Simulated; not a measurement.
# Ba3O8P2, a composed functional: a self-consistent calculation at fixed positions

Program: an electronic-structure code (development build), plane waves with its own PAW datasets. The cell is strained, with displaced atoms. It was generated, and needn't be a real material.

## Input

Lengths are in Å, energies in eV and positions fractional. Keys for the starting density, mixing and convergence are left out.

```yaml
crystal:
  lattice:
    - [1.981886, -5.077165, 0.002465]
    - [1.982768, -2.150514, -4.601172]
    - [5.526511, 5.073957, -0.005944]
  atoms:
    - { symbol: Ba, position: [0.366918, 0.799379, 0.605446] }
    - { symbol: Ba, position: [0.543799, 0.22558, 0.387869] }
    - { symbol: O, position: [0.618142, 0.698111, 0.989114] }
    - { symbol: O, position: [0.306647, 0.373666, 0.982985] }
    - { symbol: Ba, position: [0.006955, 0.032235, 0.994828] }
    - { symbol: O, position: [0.005049, 0.273247, 0.305455] }
    - { symbol: O, position: [0.02877, 0.678613, 0.30807] }
    - { symbol: O, position: [0.585114, 0.726819, 0.297702] }
    - { symbol: O, position: [0.965626, 0.761948, 0.697169] }
    - { symbol: O, position: [0.425419, 0.313727, 0.677769] }
    - { symbol: O, position: [0.019647, 0.275755, 0.683533] }
    - { symbol: P, position: [0.812464, 0.563213, 0.209649] }
    - { symbol: P, position: [0.173787, 0.399283, 0.769803] }
kpoints:
  mp_grid: { grid: [4, 4, 3], shift: [0.5, 0.5, 0.5] }
magnetization:
  spin_polarized: false
scf:
  occupations: { method: fermi_dirac }
  lower_state_search: "off"
hamiltonian:
  pseudopotentials: { kind: paw }
  xc: { exchange: { rpw86: 0.54, slater: 0.46 }, correlation: lda }
basis:
  ecutwfc: 420
```

## Result

- Free energy: -23889.0896 eV per cell, -1837.6223 eV per atom (its zero depends on the PAW datasets)
- Energy extrapolated to zero smearing: -23889.0896 eV per cell
- Valence electrons: 88
- k-points at the start of the run: 24
- Spin: not polarised

Electrons near each atom are the smooth valence density's integral over a sphere (radii in Å: Ba 1.40, O 0.95, P 1.39). The spheres may overlap, only waves up to 11 Å⁻¹ are summed, and the values aren't ionic charges.

| Atom | Electrons |
|---|---|
| Ba 1 | 7.47 |
| Ba 2 | 7.48 |
| O 3 | 5.89 |
| O 4 | 5.96 |
| Ba 5 | 7.39 |
| O 6 | 6.13 |
| O 7 | 5.94 |
| O 8 | 5.98 |
| O 9 | 5.83 |
| O 10 | 5.90 |
| O 11 | 6.20 |
| P 12 | 10.95 |
| P 13 | 10.59 |

Long-wave Fourier components of the smooth valence density, as the integral over the cell of the density times exp(-iG·r), in electrons:

| h k l | d, Å | Re | Im |
|---|---|---|---|
| 0 0 1 | 6.812 | -3.89 | 0.67 |
| 0 1 0 | 4.602 | -8.43 | -0.59 |
| 1 0 -1 | 4.600 | -8.52 | 0.29 |
| 1 1 0 | 4.600 | -6.70 | -0.87 |
| 0 1 1 | 4.290 | 4.23 | 3.02 |
| 1 0 0 | 4.288 | 4.59 | -4.52 |
| 1 1 -1 | 4.282 | 6.52 | -5.07 |
| 1 1 1 | 3.470 | -6.76 | -0.29 |
| 0 1 -1 | 3.467 | -5.51 | -0.22 |
| 1 0 -2 | 3.467 | -7.41 | -1.12 |
| 0 0 2 | 3.406 | -9.67 | 0.30 |
| 0 1 2 | 3.092 | 7.05 | -1.59 |
| 1 0 1 | 3.091 | 8.18 | 1.26 |
| 1 1 -2 | 3.087 | 9.31 | 1.62 |

This state isn't known to be the ground state.
